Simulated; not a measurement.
# O8Al4Ca2, r2SCAN: a self-consistent calculation at fixed positions

Program: an electronic-structure code (development build), plane waves with its own PAW datasets. The cell is a slab in vacuum. It was generated, and needn't be a real material.

## Input

Lengths are in Å, energies in eV and positions fractional. Keys for the starting density, mixing and convergence are left out.

```yaml
crystal:
  lattice:
    - [7.04606, 0.0, 0.0]
    - [0.002149, -3.756, 0.0]
    - [0.0, 0.0, 21.84393661]
  atoms:
    - { symbol: O, position: [0.968209, 0.265016, 0.5429203] }
    - { symbol: O, position: [0.887708, 0.77726, 0.4680658] }
    - { symbol: O, position: [0.038813, 0.226434, 0.40807166] }
    - { symbol: O, position: [0.791596, 0.714102, 0.59236963] }
    - { symbol: Al, position: [0.827189, 0.230799, 0.46200394] }
    - { symbol: Al, position: [0.986626, 0.755358, 0.54765463] }
    - { symbol: Ca, position: [0.342068, 0.274184, 0.55895481] }
    - { symbol: Ca, position: [0.531136, 0.72382, 0.44254681] }
    - { symbol: O, position: [0.608526, 0.266839, 0.52348082] }
    - { symbol: O, position: [0.202029, 0.728698, 0.4867779] }
    - { symbol: O, position: [0.692476, 0.22053, 0.389124] }
    - { symbol: O, position: [0.171723, 0.6968, 0.610876] }
    - { symbol: Al, position: [0.758911, 0.238741, 0.57584878] }
    - { symbol: Al, position: [0.128744, 0.732213, 0.41347798] }
kpoints:
  mp_grid: { grid: [3, 5, 1], shift: [0.0, 0.0, 0.0] }
magnetization:
  spin_polarized: false
scf:
  occupations: { method: fermi_dirac }
  lower_state_search: "off"
hamiltonian:
  pseudopotentials: { kind: paw }
  xc: r2scan
efield:
  axis: 3
  dipole_correction: true
  amplitude: 0.227
basis:
  ecutwfc: 500
```

## Result

- Free energy: -10364.8833 eV per cell, -740.3488 eV per atom (its zero depends on the PAW datasets)
- Energy extrapolated to zero smearing: -10364.8533 eV per cell
- Valence electrons: 80
- k-points at the start of the run: 8
- Spin: not polarised

Electrons near each atom are the smooth valence density's integral over a sphere (radii in Å: O 0.95, Al 1.40, Ca 1.40). The spheres may overlap, only waves up to 11 Å⁻¹ are summed, and the values aren't ionic charges.

| Atom | Electrons |
|---|---|
| O 1 | 6.03 |
| O 2 | 5.94 |
| O 3 | 5.72 |
| O 4 | 5.89 |
| Al 5 | 3.84 |
| Al 6 | 4.53 |
| Ca 7 | 8.67 |
| Ca 8 | 8.49 |
| O 9 | 5.97 |
| O 10 | 5.83 |
| O 11 | 5.61 |
| O 12 | 5.61 |
| Al 13 | 5.10 |
| Al 14 | 3.12 |

Long-wave Fourier components of the smooth valence density, as its integral over the cell times exp(-iG·r), in electrons:

| h k l | d, Å | Re | Im |
|---|---|---|---|
| 0 0 1 | 21.844 | -71.6 | 0.84 |
| 0 0 2 | 10.922 | 49.8 | -1.65 |
| 0 0 3 | 7.281 | -23.0 | 2.29 |
| 1 0 0 | 7.046 | 6.79 | 4.61 |
| 1 0 1 | 6.706 | -0.93 | -2.11 |
| 1 0 -1 | 6.706 | -10.3 | -5.77 |
| 1 0 2 | 5.921 | -4.36 | -0.49 |
| 1 0 -2 | 5.921 | 9.79 | 4.88 |
| 0 0 4 | 5.461 | 0.26 | -2.61 |
| 1 0 3 | 5.063 | 6.75 | 2.11 |
| 1 0 -3 | 5.063 | -5.59 | -2.22 |
| 0 0 5 | 4.369 | 12.5 | 2.49 |
| 1 0 4 | 4.316 | -5.56 | -2.33 |
| 1 0 -4 | 4.316 | 0.06 | -1.06 |

This state isn't known to be the ground state.
